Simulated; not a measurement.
# Pd4Sb4Ga, r2SCAN: a self-consistent calculation at fixed positions

Program: an electronic-structure code (development build), plane waves with its own PAW datasets. The cell is a crystal's, with a point defect. It was generated, and needn't be a real material.

## Input

Lengths are in Å, energies in eV and positions fractional. Keys for the starting density, mixing and convergence are left out.

```yaml
crystal:
  lattice:
    - [6.308473, 3.834325, 0.099831]
    - [-2.03376, 3.714702, 0.06349]
    - [0.02492, 0.114936, 5.860241]
  atoms:
    - { symbol: Pd, position: [0.009029, 0.990184, 0.015992] }
    - { symbol: Pd, position: [0.48902, 0.532126, 0.004317] }
    - { symbol: Pd, position: [0.01242, 0.029317, 0.501759] }
    - { symbol: Pd, position: [0.510557, 0.501737, 0.478423] }
    - { symbol: Sb, position: [0.171938, 0.494942, 0.265092] }
    - { symbol: Sb, position: [0.666059, 0.963885, 0.247949] }
    - { symbol: Sb, position: [0.332813, 0.048881, 0.752329] }
    - { symbol: Sb, position: [0.819257, 0.485064, 0.736427] }
    - { symbol: Ga, position: [0.837758, 0.440229, 0.298438] }
kpoints:
  mp_grid: { grid: [3, 4, 3], shift: [0.0, 0.0, 0.5] }
magnetization:
  spin_polarized: false
scf:
  occupations: { method: fermi_dirac }
  lower_state_search: "off"
hamiltonian:
  pseudopotentials: { kind: paw }
  xc: r2scan
basis:
  ecutwfc: 500
```

## Result

- Free energy: -57730.4174 eV per cell, -6414.4908 eV per atom (its zero depends on the PAW datasets)
- Energy extrapolated to zero smearing: -57730.3611 eV per cell
- Valence electrons: 145
- k-points at the start of the run: 19
- Spin: not polarised

Electrons near each atom are the smooth valence density's integral over a sphere (radii in Å: Pd 1.40, Sb 1.40, Ga 1.40). The spheres may overlap, only waves up to 11 Å⁻¹ are summed, and the values aren't ionic charges.

| Atom | Electrons |
|---|---|
| Pd 1 | 17.29 |
| Pd 2 | 17.32 |
| Pd 3 | 17.47 |
| Pd 4 | 17.43 |
| Sb 5 | 13.19 |
| Sb 6 | 13.32 |
| Sb 7 | 13.00 |
| Sb 8 | 13.11 |
| Ga 9 | 12.65 |

Long-wave Fourier components of the smooth valence density, as its integral over the cell times exp(-iG·r), in electrons:

| h k l | d, Å | Re | Im |
|---|---|---|---|
| 1 0 0 | 7.373 | 4.85 | 8.23 |
| 0 0 1 | 5.857 | -5.32 | -15.0 |
| 1 0 1 | 4.645 | 5.29 | -9.27 |
| 1 0 -1 | 4.529 | -11.2 | 0.43 |
| 0 1 0 | 4.229 | -10.5 | -4.82 |
| 1 1 0 | 3.741 | 28.2 | -16.5 |
| 2 0 0 | 3.687 | 26.0 | 4.64 |
| 1 -1 0 | 3.600 | 29.5 | -3.16 |
| 0 1 1 | 3.477 | 7.63 | 16.2 |
| 0 1 -1 | 3.383 | 2.46 | -2.54 |
| 1 1 1 | 3.210 | 22.4 | 4.88 |
| 2 0 1 | 3.157 | -20.7 | 1.50 |
| 1 1 -1 | 3.099 | -18.9 | 5.69 |
| 2 0 -1 | 3.084 | 24.7 | 1.30 |

This state isn't known to be the ground state.
